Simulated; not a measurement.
# Sb2Ni2Si, PBE +U with spin-orbit coupling: a self-consistent calculation at fixed positions

Program: an electronic-structure code (development build), plane waves with its own PAW datasets. The cell is a known structure type with other elements put in, then strained and with its atoms displaced. It was generated, and needn't be a real material.

## Input

Lengths are in Å, energies in eV and positions fractional. Keys for the starting density, mixing and convergence are left out.

```yaml
crystal:
  lattice:
    - [0.005482, 4.139161, 0.030249]
    - [4.215608, 0.005482, -0.003708]
    - [2.114812, 2.037508, -4.796023]
  atoms:
    - { symbol: Sb, position: [0.398248, 0.395629, 0.229323] }
    - { symbol: Sb, position: [0.579146, 0.632386, 0.779412] }
    - { symbol: Ni, position: [0.745723, 0.255121, 0.494911], spin: 2, spin_axis: [0.37606, 0.36231, -0.85283] }
    - { symbol: Ni, position: [0.21882, 0.730764, 0.504032], spin: 2, spin_axis: [0.37606, 0.36231, -0.85283] }
    - { symbol: Si, position: [0.007953, 0.985703, 0.022296] }
kpoints:
  mp_grid: { grid: [5, 5, 4], shift: [0.5, 0.5, 0.5] }
magnetization:
  noncollinear: true
  spin_orbit: true
scf:
  occupations: { method: fermi_dirac }
hamiltonian:
  pseudopotentials: { kind: paw_fr }
  xc: pbe
  hubbard:
    projectors: all-electron-ortho-atomic
    sites: [{ species: Ni, l: d, u_eff: 3.35 }]
basis:
  ecutwfc: 420
```

## Result

- Free energy: -25281.8032 eV per cell, -5056.3606 eV per atom (its zero depends on the PAW datasets)
- Energy extrapolated to zero smearing: -25281.7632 eV per cell
- Valence electrons: 70
- k-points at the start of the run: 100
- Spin: spinor wavefunctions, with every site's spin moment under 0.01 μB

Electrons near each atom are the smooth valence density's integral over a sphere (radii in Å: Sb 1.40, Ni 1.38, Si 1.40). The spheres may overlap, only waves up to 11 Å⁻¹ are summed, and the values aren't ionic charges.

| Atom | Electrons |
|---|---|
| Sb 1 | 13.84 |
| Sb 2 | 13.80 |
| Ni 3 | 17.96 |
| Ni 4 | 17.94 |
| Si 5 | 2.85 |

Eigenvalues of the Hubbard occupation matrices (spin and orbital together):

- Ni 3 3d: 0.88 0.88 0.89 0.89 0.90 0.90 0.94 0.94 0.94 0.94
- Ni 4 3d: 0.87 0.87 0.89 0.89 0.90 0.90 0.94 0.94 0.94 0.94

Long-wave Fourier components of the smooth valence density, as its integral over the cell times exp(-iG·r), in electrons:

| h k l | d, Å | Re | Im |
|---|---|---|---|
| 0 0 1 | 4.809 | -26.0 | -0.53 |
| 0 1 1 | 3.864 | -13.3 | 1.90 |
| 0 1 0 | 3.858 | -16.1 | 1.43 |
| 1 0 0 | 3.822 | -13.4 | -1.06 |
| 1 0 1 | 3.782 | -13.9 | -1.12 |
| 1 1 1 | 2.957 | -8.27 | -5.17 |
| 1 -1 0 | 2.950 | -9.18 | 0.80 |
| 0 1 2 | 2.554 | 7.43 | -1.18 |
| 1 0 -1 | 2.553 | 3.74 | 0.33 |
| 0 1 -1 | 2.550 | 11.6 | -0.28 |
| 1 1 0 | 2.529 | 28.7 | 3.79 |
| 1 -1 -1 | 2.527 | 30.3 | 2.50 |
| 1 0 2 | 2.517 | 10.6 | 0.07 |
| 1 1 2 | 2.509 | 25.7 | 3.86 |

This state isn't known to be the ground state.
